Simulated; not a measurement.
# Cl2H2Ca2, PBE: a self-consistent calculation at fixed positions

Program: an electronic-structure code (development build), plane waves with its own PAW datasets. The cell matches entry 1534948 of the Crystallography Open Database, at 0.974 times its volume per atom.

## Input

Lengths are in Å, energies in eV and positions fractional. Keys for the starting density, mixing and convergence are left out.

```yaml
crystal:
  lattice:
    - [3.810973, 0.0, 0.0]
    - [0.0, 3.810973, 0.0]
    - [0.0, 0.0, 6.778257]
  atoms:
    - { symbol: Cl, position: [0.25, 0.25, 0.6495] }
    - { symbol: Cl, position: [0.75, 0.75, 0.3505] }
    - { symbol: H, position: [0.75, 0.25, 0.0] }
    - { symbol: H, position: [0.25, 0.75, 0.0] }
    - { symbol: Ca, position: [0.25, 0.25, 0.1949] }
    - { symbol: Ca, position: [0.75, 0.75, 0.8051] }
kpoints:
  mp_grid: { grid: [5, 5, 3], shift: [0.0, 0.0, 0.0] }
magnetization:
  spin_polarized: false
scf:
  occupations: { method: fermi_dirac, width: 0.0247 }
  lower_state_search: "off"
hamiltonian:
  pseudopotentials: { kind: paw }
  xc: pbe
basis:
  ecutwfc: 420
```

## Result

- Free energy: -5833.4810 eV per cell, -972.2468 eV per atom (its zero depends on the PAW datasets)
- Energy extrapolated to zero smearing: -5833.4810 eV per cell
- Valence electrons: 36
- k-points at the start of the run: 12
- Spin: not polarised

Electrons near each atom are the smooth valence density's integral over a sphere (radii in Å: Cl 1.28, H 0.66, Ca 1.40). The spheres may overlap, only waves up to 11 Å⁻¹ are summed, and the values aren't ionic charges.

| Atom | Electrons |
|---|---|
| Cl 1 | 6.27 |
| Cl 2 | 6.27 |
| H 3 | 0.67 |
| H 4 | 0.67 |
| Ca 5 | 8.42 |
| Ca 6 | 8.42 |

Long-wave Fourier components of the smooth valence density, as its integral over the cell times exp(-iG·r), in electrons:

| h k l | d, Å | Re | Im |
|---|---|---|---|
| 0 0 1 | 6.778 | 0.59 | 0.00 |
| 0 0 2 | 3.389 | -10.2 | 0.00 |
| 0 1 1 | 3.322 | -4.88 | 0.00 |
| 0 1 -1 | 3.322 | 4.88 | 0.00 |
| 1 0 1 | 3.322 | -4.88 | 0.00 |
| 1 0 -1 | 3.322 | 4.88 | 0.00 |
| 1 1 0 | 2.695 | -14.7 | 0.00 |
| 1 -1 0 | 2.695 | 14.7 | 0.00 |
| 0 1 2 | 2.533 | -11.2 | 0.00 |
| 0 1 -2 | 2.533 | 11.2 | 0.00 |
| 1 0 2 | 2.533 | -11.2 | 0.00 |
| 1 0 -2 | 2.533 | 11.2 | 0.00 |
| 1 1 1 | 2.504 | 1.21 | 0.00 |
| 1 1 -1 | 2.504 | 1.21 | 0.00 |

This state isn't known to be the ground state.
